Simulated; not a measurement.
# H6Cs2Be2, PBE: a self-consistent calculation at fixed positions

Program: an electronic-structure code (development build), plane waves with its own PAW datasets. The cell is strained, with displaced atoms. It was generated, and needn't be a real material.

## Input

Lengths are in Å, energies in eV and positions fractional. Keys for the starting density, mixing and convergence are left out.

```yaml
crystal:
  lattice:
    - [5.019495, -0.179337, 0.007007]
    - [-0.208858, 5.901543, -0.105672]
    - [-2.373344, -0.047685, 7.444968]
  atoms:
    - { symbol: H, position: [0.949196, 0.267263, 0.65084] }
    - { symbol: H, position: [0.074976, 0.729481, 0.3609] }
    - { symbol: Cs, position: [0.190694, 0.757976, 0.771866] }
    - { symbol: Cs, position: [0.811285, 0.242777, 0.221428] }
    - { symbol: H, position: [0.756333, 0.478224, 0.843372] }
    - { symbol: H, position: [0.316124, 0.931803, 0.174091] }
    - { symbol: H, position: [0.275256, 0.544689, 0.155656] }
    - { symbol: H, position: [0.673594, 0.056217, 0.809714] }
    - { symbol: Be, position: [0.773079, 0.229698, 0.76448] }
    - { symbol: Be, position: [0.222282, 0.769483, 0.232971] }
kpoints:
  mp_grid: { grid: [4, 3, 3], shift: [0.0, 0.5, 0.0] }
magnetization:
  spin_polarized: false
scf:
  occupations: { method: fermi_dirac }
  lower_state_search: "off"
hamiltonian:
  pseudopotentials: { kind: paw }
  xc: pbe
basis:
  ecutwfc: 420
```

## Result

- Free energy: -11622.4828 eV per cell, -1162.2483 eV per atom (its zero depends on the PAW datasets)
- Energy extrapolated to zero smearing: -11622.4828 eV per cell
- Valence electrons: 28
- k-points at the start of the run: 19
- Spin: not polarised

Electrons near each atom are the smooth valence density's integral over a sphere (radii in Å: H 0.66, Cs 1.40, Be 1.31). The spheres may overlap, only waves up to 11 Å⁻¹ are summed, and the values aren't ionic charges.

| Atom | Electrons |
|---|---|
| H 1 | 0.68 |
| H 2 | 0.69 |
| Cs 3 | 6.69 |
| Cs 4 | 6.69 |
| H 5 | 0.65 |
| H 6 | 0.79 |
| H 7 | 0.66 |
| H 8 | 0.78 |
| Be 9 | 2.26 |
| Be 10 | 2.36 |

Long-wave Fourier components of the smooth valence density, as its integral over the cell times exp(-iG·r), in electrons:

| h k l | d, Å | Re | Im |
|---|---|---|---|
| 0 0 1 | 7.445 | 3.37 | 0.15 |
| 0 1 0 | 5.888 | 0.55 | 0.22 |
| 1 0 0 | 4.774 | 5.40 | -0.21 |
| 1 0 -1 | 4.722 | -4.94 | 0.09 |
| 0 1 -1 | 4.700 | 5.92 | -0.22 |
| 0 1 1 | 4.540 | -5.97 | -0.05 |
| 1 -1 0 | 3.859 | -12.5 | 0.12 |
| 1 -1 -1 | 3.787 | -3.86 | 0.04 |
| 0 0 2 | 3.722 | -12.3 | -0.46 |
| 1 1 -1 | 3.589 | 2.70 | 0.18 |
| 1 1 0 | 3.573 | 10.2 | -0.18 |
| 1 0 1 | 3.557 | 1.21 | 0.25 |
| 1 0 -2 | 3.495 | -2.63 | -0.02 |
| 0 1 -2 | 3.198 | 1.76 | 0.15 |

This state isn't known to be the ground state.
